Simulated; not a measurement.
# CdMgC2O6, LDA: a self-consistent calculation at fixed positions

Program: an electronic-structure code (development build), plane waves with its own PAW datasets. The cell is strained, with displaced atoms. It was generated, and needn't be a real material.

## Input

Lengths are in Å, energies in eV and positions fractional. Keys for the starting density, mixing and convergence are left out.

```yaml
crystal:
  lattice:
    - [2.196361, 3.983184, 0.136915]
    - [-2.440293, 4.124018, 0.086397]
    - [0.136446, -2.561685, 4.763364]
  atoms:
    - { symbol: Cd, position: [0.995137, 0.001912, 0.00047] }
    - { symbol: Mg, position: [0.505849, 0.495713, 0.493264] }
    - { symbol: C, position: [0.239055, 0.251077, 0.727582] }
    - { symbol: C, position: [0.752873, 0.754849, 0.270294] }
    - { symbol: O, position: [0.757223, 0.768084, 0.838034] }
    - { symbol: O, position: [0.30465, 0.760075, 0.836555] }
    - { symbol: O, position: [0.759582, 0.309267, 0.840643] }
    - { symbol: O, position: [0.238374, 0.234554, 0.164625] }
    - { symbol: O, position: [0.690853, 0.237514, 0.16337] }
    - { symbol: O, position: [0.24169, 0.683922, 0.162862] }
kpoints:
  mp_grid: { grid: [5, 5, 4], shift: [0.0, 0.0, 0.0] }
magnetization:
  spin_polarized: false
scf:
  occupations: { method: fermi_dirac }
  lower_state_search: "off"
hamiltonian:
  pseudopotentials: { kind: paw }
  xc: lda
basis:
  ecutwfc: 420
```

## Result

- Free energy: -13796.8180 eV per cell, -1379.6818 eV per atom (its zero depends on the PAW datasets)
- Energy extrapolated to zero smearing: -13796.7514 eV per cell
- Valence electrons: 74
- k-points at the start of the run: 51
- Spin: not polarised

Electrons near each atom are the smooth valence density's integral over a sphere (radii in Å: Cd 1.40, Mg 1.40, C 1.06, O 0.95). The spheres may overlap, only waves up to 11 Å⁻¹ are summed, and the values aren't ionic charges.

| Atom | Electrons |
|---|---|
| Cd 1 | 24.16 |
| Mg 2 | 9.87 |
| C 3 | 2.83 |
| C 4 | 2.83 |
| O 5 | 5.71 |
| O 6 | 5.93 |
| O 7 | 5.78 |
| O 8 | 5.70 |
| O 9 | 6.01 |
| O 10 | 5.73 |

Long-wave Fourier components of the smooth valence density, as its integral over the cell times exp(-iG·r), in electrons:

| h k l | d, Å | Re | Im |
|---|---|---|---|
| 0 0 1 | 4.831 | 24.1 | -0.53 |
| 0 1 0 | 3.978 | 5.42 | -0.49 |
| 1 1 -1 | 3.837 | 6.25 | 0.74 |
| 1 0 0 | 3.827 | 5.17 | 0.71 |
| 1 1 0 | 3.620 | 25.4 | 0.46 |
| 0 1 -1 | 3.576 | 25.2 | -0.38 |
| 1 0 -1 | 3.376 | 24.2 | -0.09 |
| 0 1 1 | 2.733 | 14.0 | 0.35 |
| 1 0 1 | 2.727 | 14.1 | 0.65 |
| 1 1 -2 | 2.624 | 13.9 | -0.64 |
| 1 1 1 | 2.423 | 12.9 | 0.15 |
| 0 0 2 | 2.416 | 4.39 | 0.58 |
| 1 2 -1 | 2.394 | 13.5 | -0.28 |
| 0 1 -2 | 2.364 | 12.7 | 0.18 |

This state isn't known to be the ground state.
